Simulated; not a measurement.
# P2O7Cu2, PBE: a self-consistent calculation at fixed positions

Program: an electronic-structure code (development build), plane waves with its own PAW datasets. The cell is a slab in vacuum. It was generated, and needn't be a real material.

## Input

Lengths are in Å, energies in eV and positions fractional. Keys for the starting density, mixing and convergence are left out.

```yaml
crystal:
  lattice:
    - [5.41645, 0.0, 0.0]
    - [-0.92512, -5.358868, 0.0]
    - [0.0, 0.0, 21.43403736]
  atoms:
    - { symbol: P, position: [0.214255, 0.210992, 0.40672355] }
    - { symbol: P, position: [0.988898, 0.996526, 0.57362791] }
    - { symbol: O, position: [0.210182, 0.220159, 0.59327645] }
    - { symbol: O, position: [0.101019, 0.407324, 0.44499013] }
    - { symbol: O, position: [0.794078, 0.106562, 0.53785367] }
    - { symbol: O, position: [0.103037, 0.802205, 0.53589384] }
    - { symbol: O, position: [0.403704, 0.101358, 0.44420823] }
    - { symbol: O, position: [0.537252, 0.541706, 0.54885275] }
    - { symbol: O, position: [0.659316, 0.666449, 0.43338405] }
    - { symbol: Cu, position: [0.782872, 0.417299, 0.49052354] }
    - { symbol: Cu, position: [0.412101, 0.796063, 0.49185833] }
kpoints:
  mp_grid: { grid: [4, 4, 1], shift: [0.0, 0.5, 0.0] }
magnetization:
  spin_polarized: false
scf:
  occupations: { method: fermi_dirac }
hamiltonian:
  pseudopotentials: { kind: paw }
  xc: pbe
basis:
  ecutwfc: 420
```

## Result

- Free energy: -18723.6364 eV per cell, -1702.1488 eV per atom (its zero depends on the PAW datasets)
- Energy extrapolated to zero smearing: -18723.5175 eV per cell
- Valence electrons: 90
- k-points at the start of the run: 8
- Spin: not polarised

Electrons near each atom are the smooth valence density's integral over a sphere (radii in Å: P 1.39, O 0.95, Cu 1.40). The spheres may overlap, only waves up to 11 Å⁻¹ are summed, and the values aren't ionic charges.

| Atom | Electrons |
|---|---|
| P 1 | 6.83 |
| P 2 | 7.94 |
| O 3 | 5.59 |
| O 4 | 5.80 |
| O 5 | 5.85 |
| O 6 | 5.82 |
| O 7 | 5.86 |
| O 8 | 5.32 |
| O 9 | 5.36 |
| Cu 10 | 18.57 |
| Cu 11 | 18.65 |

Long-wave Fourier components of the smooth valence density, as its integral over the cell times exp(-iG·r), in electrons:

| h k l | d, Å | Re | Im |
|---|---|---|---|
| 0 0 1 | 21.434 | -85.0 | -1.23 |
| 0 0 2 | 10.717 | 71.6 | 2.46 |
| 0 0 3 | 7.145 | -53.8 | -3.73 |
| 0 1 0 | 5.359 | -6.99 | 0.84 |
| 0 0 4 | 5.359 | 35.9 | 5.06 |
| 1 0 0 | 5.338 | -8.15 | 0.73 |
| 0 1 1 | 5.199 | 7.91 | 0.88 |
| 0 1 -1 | 5.199 | 6.70 | -5.31 |
| 1 0 1 | 5.179 | 8.97 | 1.16 |
| 1 0 -1 | 5.179 | 7.96 | -5.28 |
| 0 1 2 | 4.793 | -8.88 | 0.09 |
| 0 1 -2 | 4.793 | -7.16 | 11.3 |
| 1 0 2 | 4.778 | -9.92 | -0.34 |
| 1 0 -2 | 4.778 | -8.46 | 11.1 |

This state isn't known to be the ground state.
